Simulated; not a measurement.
# Os, a composed functional: a self-consistent calculation at fixed positions

Program: an electronic-structure code (development build), plane waves with its own PAW datasets. The system is an isolated atom, molecule or cluster in a periodic box.

## Input

Lengths are in Å, energies in eV and positions fractional. Keys for the starting density, mixing and convergence are left out.

```yaml
crystal:
  lattice:
    - [7.788628, 0.0, 0.0]
    - [0.0, 7.376836, 0.0]
    - [0.0, 0.0, 7.664669]
  atoms:
    - { symbol: Os, position: [0.5, 0.5, 0.5], spin: 4.0 }
kpoints:
  mp_grid: { grid: [1, 1, 1], shift: [0.0, 0.0, 0.0] }
magnetization:
  spin_polarized: true
scf:
  occupations: { method: fermi_dirac, width: 0.0148 }
hamiltonian:
  pseudopotentials: { kind: paw }
  xc:
    exchange: { pbe: { weight: 1.0, kappa: 1.007, mu: 0.1344 } }
    correlation: pbe
basis:
  ecutwfc: 420
```

## Result

- Free energy: -11246.3072 eV per cell, -11246.3072 eV per atom (its zero depends on the PAW datasets)
- Energy extrapolated to zero smearing: -11246.3067 eV per cell
- Valence electrons: 16
- k-points at the start of the run: 1
- Spin: collinear
- Total spin moment of the cell: about 4.0 μB

Electrons near each atom are the smooth valence density's integral over a sphere (radii in Å: Os 1.40). The spheres may overlap, only waves up to 11 Å⁻¹ are summed, and the values aren't ionic charges. The spin moments are the program's own, from other spheres that don't overlap.

| Atom | Electrons | Spin moment, μB |
|---|---|---|
| Os 1 | 14.03 | 4.01 |

Long-wave Fourier components of the smooth valence density, as its integral over the cell times exp(-iG·r), in electrons:

| h k l | d, Å | Re | Im |
|---|---|---|---|
| 1 0 0 | 7.789 | -14.5 | 0.00 |
| 0 0 1 | 7.665 | -14.4 | 0.00 |
| 0 1 0 | 7.377 | -14.3 | 0.00 |
| 1 0 1 | 5.463 | 13.1 | 0.00 |
| 1 0 -1 | 5.463 | 13.1 | 0.00 |
| 1 1 0 | 5.356 | 13.0 | 0.00 |
| 1 -1 0 | 5.356 | 13.0 | 0.00 |
| 0 1 1 | 5.315 | 13.0 | 0.00 |
| 0 1 -1 | 5.315 | 13.0 | 0.00 |
| 1 1 1 | 4.390 | -11.9 | 0.00 |
| 1 1 -1 | 4.390 | -11.9 | 0.00 |
| 1 -1 1 | 4.390 | -11.9 | 0.00 |
| 1 -1 -1 | 4.390 | -11.9 | 0.00 |
| 2 0 0 | 3.894 | 11.1 | 0.00 |

This state isn't known to be the ground state.
